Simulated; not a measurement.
# Co2K2S4, r2SCAN: a self-consistent calculation at fixed positions

Program: an electronic-structure code (development build), plane waves with its own PAW datasets. The cell is a known structure type with other elements put in, at an estimated volume. It was generated, and needn't be a real material.

## Input

Lengths are in Å, energies in eV and positions fractional. Keys for the starting density, mixing and convergence are left out.

```yaml
crystal:
  lattice:
    - [3.5211745, 5.63278533, 0.0]
    - [3.5211745, -5.63278533, 0.0]
    - [2.11655299, 0.0, -4.93828547]
  atoms:
    - { symbol: Co, position: [0.002, 0.998, 0.75], spin: 3.0 }
    - { symbol: Co, position: [0.998, 0.002, 0.25], spin: 3.0 }
    - { symbol: K, position: [0.359, 0.641, 0.75] }
    - { symbol: K, position: [0.641, 0.359, 0.25] }
    - { symbol: S, position: [0.295, 0.077, 0.877] }
    - { symbol: S, position: [0.923, 0.705, 0.623] }
    - { symbol: S, position: [0.705, 0.923, 0.123] }
    - { symbol: S, position: [0.077, 0.295, 0.377] }
kpoints:
  mp_grid: { grid: [3, 3, 4], shift: [0.5, 0.5, 0.0] }
magnetization:
  spin_polarized: true
scf:
  occupations: { method: cold, width: 0.011 }
hamiltonian:
  pseudopotentials: { kind: paw }
  xc: r2scan
basis:
  ecutwfc: 500
```

## Result

- Free energy: -16977.5109 eV per cell, -2122.1889 eV per atom (its zero depends on the PAW datasets)
- Energy extrapolated to zero smearing: -16977.5109 eV per cell
- Valence electrons: 76
- k-points at the start of the run: 19 (the crystal's symmetry wasn't imposed)
- Spin: collinear
- Total spin moment of the cell: about 2.0 μB

Electrons near each atom are the smooth valence density's integral over a sphere (radii in Å: Co 1.39, K 1.40, S 1.32). The spheres may overlap, only waves up to 11 Å⁻¹ are summed, and the values aren't ionic charges. The spin moments are the program's own, from other spheres that don't overlap.

| Atom | Electrons | Spin moment, μB |
|---|---|---|
| Co 1 | 17.16 | -1.24 |
| Co 2 | 17.07 | 2.35 |
| K 3 | 7.83 | 0.01 |
| K 4 | 7.83 | 0.01 |
| S 5 | 5.45 | 0.09 |
| S 6 | 5.45 | 0.09 |
| S 7 | 5.45 | 0.15 |
| S 8 | 5.45 | 0.15 |

Long-wave Fourier components of the smooth valence density, as its integral over the cell times exp(-iG·r), in electrons:

| h k l | d, Å | Re | Im |
|---|---|---|---|
| 1 -1 0 | 5.633 | 31.6 | 0.00 |
| 1 0 0 | 5.612 | 27.3 | 0.00 |
| 0 1 0 | 5.612 | 27.3 | 0.00 |
| 0 0 1 | 4.938 | 0.00 | 0.05 |
| 1 0 1 | 4.559 | 6.45 | 0.05 |
| 0 1 1 | 4.559 | -6.45 | 0.05 |
| 1 -1 1 | 3.713 | -1.14 | 0.06 |
| 1 -1 -1 | 3.713 | 1.14 | -0.06 |
| 1 1 1 | 3.387 | 0.00 | 0.07 |
| 2 -1 0 | 3.248 | 33.1 | 0.01 |
| 1 -2 0 | 3.248 | 33.1 | 0.01 |
| 1 1 0 | 3.236 | 28.5 | 0.00 |
| 1 0 -1 | 3.204 | -15.5 | -0.05 |
| 0 1 -1 | 3.204 | 15.5 | -0.05 |

This state isn't known to be the ground state.
